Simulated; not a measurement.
# Ni3W3Sb3, HSE06: a self-consistent calculation at fixed positions

Program: an electronic-structure code (development build), plane waves with its own PAW datasets. The cell is a known structure type with other elements put in, at an estimated volume. It was generated, and needn't be a real material.

## Input

Lengths are in Å, energies in eV and positions fractional. Keys for the starting density, mixing and convergence are left out.

```yaml
crystal:
  lattice:
    - [3.209071, 5.558268, 0.0]
    - [-3.209071, 5.558268, 0.0]
    - [0.0, 0.0, 4.056099]
  atoms:
    - { symbol: Ni, position: [0.25034, 0.74966, 0.0] }
    - { symbol: Ni, position: [0.74966, 0.0, 0.0] }
    - { symbol: Ni, position: [0.0, 0.25034, 0.0] }
    - { symbol: W, position: [0.58647, 0.41353, 0.5] }
    - { symbol: W, position: [0.41353, 0.0, 0.5] }
    - { symbol: W, position: [0.0, 0.58647, 0.5] }
    - { symbol: Sb, position: [0.33333, 0.33334, 0.0] }
    - { symbol: Sb, position: [0.66667, 0.66666, 0.0] }
    - { symbol: Sb, position: [0.0, 0.0, 0.5] }
kpoints:
  mp_grid: { grid: [2, 2, 3], shift: [0, 0, 0] }
magnetization:
  spin_polarized: false
scf:
  occupations: { method: fermi_dirac, width: 0.105 }
hamiltonian:
  pseudopotentials: { kind: paw }
  xc: hse06
basis:
  ecutwfc: 420
```

## Result

The hybrid ran on the mesh above. Its free energy and density were then corrected to a 3×3×5 mesh, by adding the change that a PBE run showed between the two meshes.

- Free energy: -68132.7484 eV per cell, -7570.3054 eV per atom (its zero depends on the PAW datasets)
- Valence electrons: 141
- k-points at the start of the run: 4
- Spin: not polarised

Electrons near each atom are the smooth valence density's integral over a sphere (radii in Å: Ni 1.38, W 1.40, Sb 1.40). The spheres may overlap, only waves up to 11 Å⁻¹ are summed, and the values aren't ionic charges.

| Atom | Electrons |
|---|---|
| Ni 1 | 17.96 |
| Ni 2 | 17.96 |
| Ni 3 | 17.96 |
| W 4 | 12.33 |
| W 5 | 12.33 |
| W 6 | 12.33 |
| Sb 7 | 13.55 |
| Sb 8 | 13.55 |
| Sb 9 | 13.64 |

Long-wave Fourier components of the smooth valence density, as its integral over the cell times exp(-iG·r), in electrons:

| h k l | d, Å | Re | Im |
|---|---|---|---|
| 0 1 0 | 5.558 | 8.33 | 0.00 |
| 1 0 0 | 5.558 | 8.33 | 0.00 |
| 1 1 0 | 5.558 | 8.33 | 0.00 |
| 0 0 1 | 4.056 | 28.0 | 0.00 |
| 0 1 1 | 3.276 | 0.86 | 0.00 |
| 0 1 -1 | 3.276 | 0.86 | 0.00 |
| 1 0 1 | 3.276 | 0.86 | 0.00 |
| 1 0 -1 | 3.276 | 0.86 | 0.00 |
| 1 1 1 | 3.276 | 0.86 | 0.00 |
| 1 1 -1 | 3.276 | 0.86 | 0.00 |
| 1 -1 0 | 3.209 | 3.99 | 13.3 |
| 1 2 0 | 3.209 | 3.99 | 13.3 |
| 2 1 0 | 3.209 | 3.99 | -13.3 |
| 0 2 0 | 2.779 | -0.48 | 0.00 |

This state isn't known to be the ground state.
